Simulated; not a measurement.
# GdAu, r2SCAN: a self-consistent calculation at fixed positions

Program: an electronic-structure code (development build), plane waves with its own PAW datasets. The cell is a known structure type with other elements put in, at an estimated volume. It was generated, and needn't be a real material.

## Input

Lengths are in Å, energies in eV and positions fractional. Keys for the starting density, mixing and convergence are left out.

```yaml
crystal:
  lattice:
    - [0.0, 2.812326, 2.812326]
    - [2.812326, 0.0, 2.812326]
    - [2.812326, 2.812326, 0.0]
  atoms:
    - { symbol: Gd, position: [0.0, 0.0, 0.0] }
    - { symbol: Au, position: [0.5, 0.5, 0.5] }
kpoints:
  mp_grid: { grid: [6, 6, 6], shift: [0.0, 0.0, 0.0] }
magnetization:
  spin_polarized: false
scf:
  occupations: { method: fermi_dirac }
  lower_state_search: standard
hamiltonian:
  pseudopotentials: { kind: paw }
  xc: r2scan
basis:
  ecutwfc: 500
```

## Result

- Free energy: -22502.8892 eV per cell, -11251.4446 eV per atom (its zero depends on the PAW datasets)
- Energy extrapolated to zero smearing: -22502.8335 eV per cell
- Valence electrons: 37
- k-points at the start of the run: 112 (the crystal's symmetry wasn't imposed)
- Spin: not polarised

Electrons near each atom are the smooth valence density's integral over a sphere (radii in Å: Gd 1.40, Au 1.40). The spheres may overlap, only waves up to 11 Å⁻¹ are summed, and the values aren't ionic charges.

| Atom | Electrons |
|---|---|
| Gd 1 | 16.05 |
| Au 2 | 18.14 |

Long-wave Fourier components of the smooth valence density, as the integral over the cell of the density times exp(-iG·r), in electrons:

| h k l | d, Å | Re | Im |
|---|---|---|---|
| 0 1 0 | 3.247 | -1.29 | 0.00 |
| 1 0 0 | 3.247 | -1.29 | 0.00 |
| 1 1 1 | 3.247 | -1.29 | 0.00 |
| 0 0 1 | 3.247 | -1.29 | 0.00 |
| 0 1 1 | 2.812 | 21.0 | 0.00 |
| 1 0 1 | 2.812 | 21.0 | 0.00 |
| 1 1 0 | 2.812 | 21.0 | 0.00 |
| 1 -1 0 | 1.989 | 13.5 | 0.00 |
| 0 1 -1 | 1.989 | 13.5 | 0.00 |
| 1 0 -1 | 1.989 | 13.5 | 0.00 |
| 1 1 2 | 1.989 | 13.5 | 0.00 |
| 1 2 1 | 1.989 | 13.5 | 0.00 |
| 2 1 1 | 1.989 | 13.5 | 0.00 |
| 1 -1 1 | 1.696 | -0.13 | 0.00 |

This state isn't known to be the ground state. Spin polarisation was switched off, and a magnetic state may lie much lower.
